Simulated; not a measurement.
# O2NaMn, PBE: a self-consistent calculation at fixed positions

Program: an electronic-structure code (development build), plane waves with its own PAW datasets. The cell is a known structure type with other elements put in, at an estimated volume. It was generated, and needn't be a real material.

## Input

Lengths are in Å, energies in eV and positions fractional. Keys for the starting density, mixing and convergence are left out.

```yaml
crystal:
  lattice:
    - [2.7688071, 0.0, 0.0]
    - [1.38404112, 5.28584167, 0.0]
    - [1.3829121, -0.03382436, 3.20090417]
  atoms:
    - { symbol: O, position: [0.425, 0.23, 0.92] }
    - { symbol: O, position: [0.575, 0.77, 0.08] }
    - { symbol: Na, position: [0.0, 0.5, 0.5] }
    - { symbol: Mn, position: [0.0, 0.0, 0.0], spin: 4.5, spin_axis: [1.0, 0.0, 0.0] }
kpoints:
  mp_grid: { grid: [7, 4, 6], shift: [0.5, 0.0, 0.5] }
magnetization:
  noncollinear: true
  spin_orbit: false
  spin_spiral: { q: [0.0, 0.0, 0.5] }
scf:
  occupations: { method: fermi_dirac }
hamiltonian:
  pseudopotentials: { kind: paw }
  xc: pbe
basis:
  ecutwfc: 420
```

## Result

- Free energy: -6521.8053 eV per cell, -1630.4513 eV per atom (its zero depends on the PAW datasets)
- Energy extrapolated to zero smearing: -6521.8050 eV per cell
- Valence electrons: 36
- k-points at the start of the run: 84
- Spin: spinor wavefunctions

Electrons near each atom are the smooth valence density's integral over a sphere (radii in Å: O 0.95, Na 1.40, Mn 1.40). The spheres may overlap, only waves up to 11 Å⁻¹ are summed, and the values aren't ionic charges. The spin moments are the program's own, under a smooth weight round each atom that overlaps its neighbours', so an atom can show some of a neighbour's spin and they needn't add up to the total. Each is in the spiral's frame at its atom.

| Atom | Electrons | Spin moment (x, y, z), μB |
|---|---|---|
| O 1 | 5.74 | 0.47, 0.12, 0.00 |
| O 2 | 5.74 | 0.47, -0.12, 0.00 |
| Na 3 | 8.48 | 0.00, 0.00, 0.00 |
| Mn 4 | 15.50 | 3.27, 0.00, 0.00 |

Long-wave Fourier components of the smooth valence density, as the integral over the cell of the density times exp(-iG·r), in electrons:

| h k l | d, Å | Re | Im |
|---|---|---|---|
| 0 1 0 | 5.285 | 6.36 | 0.00 |
| 0 0 1 | 3.201 | 12.1 | 0.00 |
| 0 1 -1 | 2.751 | 13.0 | 0.00 |
| 0 1 1 | 2.725 | 21.0 | 0.00 |
| 0 2 0 | 2.643 | 7.76 | 0.00 |
| 1 1 0 | 2.474 | -1.48 | 0.00 |
| 1 0 1 | 2.473 | -1.48 | 0.00 |
| 1 0 0 | 2.469 | 8.20 | 0.00 |
| 1 1 1 | 2.468 | 8.20 | 0.00 |
| 1 2 0 | 2.066 | 18.0 | 0.00 |
| 1 -1 1 | 2.065 | 18.0 | 0.00 |
| 1 -1 0 | 2.057 | 4.40 | 0.00 |
| 1 2 1 | 2.057 | 4.40 | 0.00 |
| 0 2 -1 | 2.049 | -3.72 | 0.00 |

This state isn't known to be the ground state.
